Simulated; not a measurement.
# Pt3Tm3In3, r2SCAN: a self-consistent calculation at fixed positions

Program: an electronic-structure code (development build), plane waves with its own PAW datasets. The cell is a known structure type with other elements put in, at an estimated volume. It was generated, and needn't be a real material.

## Input

Lengths are in Å, energies in eV and positions fractional. Keys for the starting density, mixing and convergence are left out.

```yaml
crystal:
  lattice:
    - [7.46033986, 0.0, 0.0]
    - [-3.73016993, 6.4608471, 0.0]
    - [0.0, 0.0, 3.73559111]
  atoms:
    - { symbol: Pt, position: [0.3333, 0.6667, 0.0] }
    - { symbol: Pt, position: [0.6667, 0.3333, 0.0] }
    - { symbol: Tm, position: [0.585, 0.0, 0.5], spin: 2.0 }
    - { symbol: Tm, position: [0.415, 0.415, 0.5], spin: 2.0 }
    - { symbol: Tm, position: [0.0, 0.585, 0.5], spin: 2.0 }
    - { symbol: Pt, position: [0.0, 0.0, 0.5] }
    - { symbol: In, position: [0.245, 0.0, 0.0] }
    - { symbol: In, position: [0.755, 0.755, 0.0] }
    - { symbol: In, position: [0.0, 0.245, 0.0] }
kpoints:
  mp_grid: { grid: [3, 3, 5], shift: [0.0, 0.0, 0.5] }
magnetization:
  spin_polarized: true
scf:
  occupations: { method: fermi_dirac, width: 0.068 }
hamiltonian:
  pseudopotentials: { kind: paw }
  xc: r2scan
basis:
  ecutwfc: 500
```

## Result

- Free energy: -93223.6271 eV per cell, -10358.1808 eV per atom (its zero depends on the PAW datasets)
- Energy extrapolated to zero smearing: -93223.5562 eV per cell
- Valence electrons: 162
- k-points at the start of the run: 23 (the crystal's symmetry wasn't imposed)
- Spin: collinear
- Total spin moment of the cell: about 5.1 μB

Electrons near each atom are the smooth valence density's integral over a sphere (radii in Å: Pt 1.40, Tm 1.40, In 1.40). The spheres may overlap, only waves up to 11 Å⁻¹ are summed, and the values aren't ionic charges. The spin moments are the program's own, from other spheres that don't overlap.

| Atom | Electrons | Spin moment, μB |
|---|---|---|
| Pt 1 | 17.12 | 0.02 |
| Pt 2 | 17.12 | 0.02 |
| Tm 3 | 20.88 | 1.69 |
| Tm 4 | 20.88 | 1.69 |
| Tm 5 | 20.88 | 1.69 |
| Pt 6 | 17.43 | 0.00 |
| In 7 | 11.76 | 0.00 |
| In 8 | 11.75 | 0.00 |
| In 9 | 11.76 | 0.00 |

Long-wave Fourier components of the smooth valence density, as its integral over the cell times exp(-iG·r), in electrons:

| h k l | d, Å | Re | Im |
|---|---|---|---|
| 0 1 0 | 6.461 | -2.93 | 0.00 |
| 1 0 0 | 6.461 | -2.93 | 0.00 |
| 1 -1 0 | 6.461 | -2.95 | 0.00 |
| 0 0 1 | 3.736 | -12.6 | 0.00 |
| 1 1 0 | 3.730 | 8.74 | 15.9 |
| 1 -2 0 | 3.730 | 8.74 | 15.9 |
| 2 -1 0 | 3.730 | 8.74 | -15.9 |
| 0 1 1 | 3.234 | -3.06 | 0.00 |
| 0 1 -1 | 3.234 | -3.06 | 0.00 |
| 1 0 1 | 3.234 | -3.06 | 0.00 |
| 1 0 -1 | 3.234 | -3.06 | 0.00 |
| 1 -1 1 | 3.234 | -3.07 | 0.00 |
| 1 -1 -1 | 3.234 | -3.07 | 0.00 |
| 0 2 0 | 3.230 | 24.0 | 0.00 |

This state isn't known to be the ground state. An open f shell has many self-consistent states, and a run often ends in a higher one.
